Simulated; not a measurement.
# C5Zr5, r2SCAN: a self-consistent calculation at fixed positions

Program: an electronic-structure code (development build), plane waves with its own PAW datasets. The cell is a slab in vacuum. It was generated, and needn't be a real material.

## Input

Lengths are in Å, energies in eV and positions fractional. Keys for the starting density, mixing and convergence are left out.

```yaml
crystal:
  lattice:
    - [3.375342, 0.0, 0.0]
    - [1.566559, -2.872628, 0.0]
    - [0.0, 0.0, 29.56814299]
  atoms:
    - { symbol: C, position: [0.100559, 0.041811, 0.28747155] }
    - { symbol: C, position: [0.375606, 0.425675, 0.38361173] }
    - { symbol: C, position: [0.668379, 0.779123, 0.47037751] }
    - { symbol: C, position: [0.981905, 0.164074, 0.57163495] }
    - { symbol: C, position: [0.329624, 0.53914, 0.65966008] }
    - { symbol: Zr, position: [0.782628, 0.748412, 0.33423604] }
    - { symbol: Zr, position: [0.036453, 0.170561, 0.42624873] }
    - { symbol: Zr, position: [0.31802, 0.47206, 0.52538195] }
    - { symbol: Zr, position: [0.66272, 0.859586, 0.61602145] }
    - { symbol: Zr, position: [0.954623, 0.17234, 0.71252845] }
kpoints:
  mp_grid: { grid: [6, 6, 1], shift: [0.5, 0.0, 0.0] }
magnetization:
  spin_polarized: false
scf:
  occupations: { method: fermi_dirac }
  lower_state_search: "off"
hamiltonian:
  pseudopotentials: { kind: paw }
  xc: r2scan
efield:
  axis: 3
  dipole_correction: true
  amplitude: 0.195
basis:
  ecutwfc: 500
```

## Result

- Free energy: -22235.2471 eV per cell, -2223.5247 eV per atom (its zero depends on the PAW datasets)
- Energy extrapolated to zero smearing: -22235.1498 eV per cell
- Valence electrons: 80
- k-points at the start of the run: 18
- Spin: not polarised

Electrons near each atom are the smooth valence density's integral over a sphere (radii in Å: C 1.06, Zr 1.40). The spheres may overlap, only waves up to 11 Å⁻¹ are summed, and the values aren't ionic charges.

| Atom | Electrons |
|---|---|
| C 1 | 3.32 |
| C 2 | 3.86 |
| C 3 | 3.75 |
| C 4 | 3.88 |
| C 5 | 3.76 |
| Zr 6 | 10.16 |
| Zr 7 | 10.34 |
| Zr 8 | 10.06 |
| Zr 9 | 10.27 |
| Zr 10 | 9.87 |

Long-wave Fourier components of the smooth valence density, as its integral over the cell times exp(-iG·r), in electrons:

| h k l | d, Å | Re | Im |
|---|---|---|---|
| 0 0 1 | 29.568 | -53.5 | 3.59 |
| 0 0 2 | 14.784 | 4.64 | -0.62 |
| 0 0 3 | 9.856 | 17.2 | -3.29 |
| 0 0 4 | 7.392 | -6.00 | 0.66 |
| 0 0 5 | 5.914 | -6.27 | 4.15 |
| 0 0 6 | 4.928 | 1.46 | -2.36 |
| 0 0 7 | 4.224 | 6.94 | -3.75 |
| 0 0 8 | 3.696 | -4.29 | 3.26 |
| 0 0 9 | 3.285 | -3.10 | 6.70 |
| 1 0 0 | 2.963 | 7.00 | 2.93 |
| 0 0 10 | 2.957 | 3.17 | -15.8 |
| 1 0 1 | 2.949 | -2.00 | -1.18 |
| 1 0 -1 | 2.949 | -1.78 | 0.85 |
| 1 0 2 | 2.905 | -5.35 | -0.78 |

This state isn't known to be the ground state.
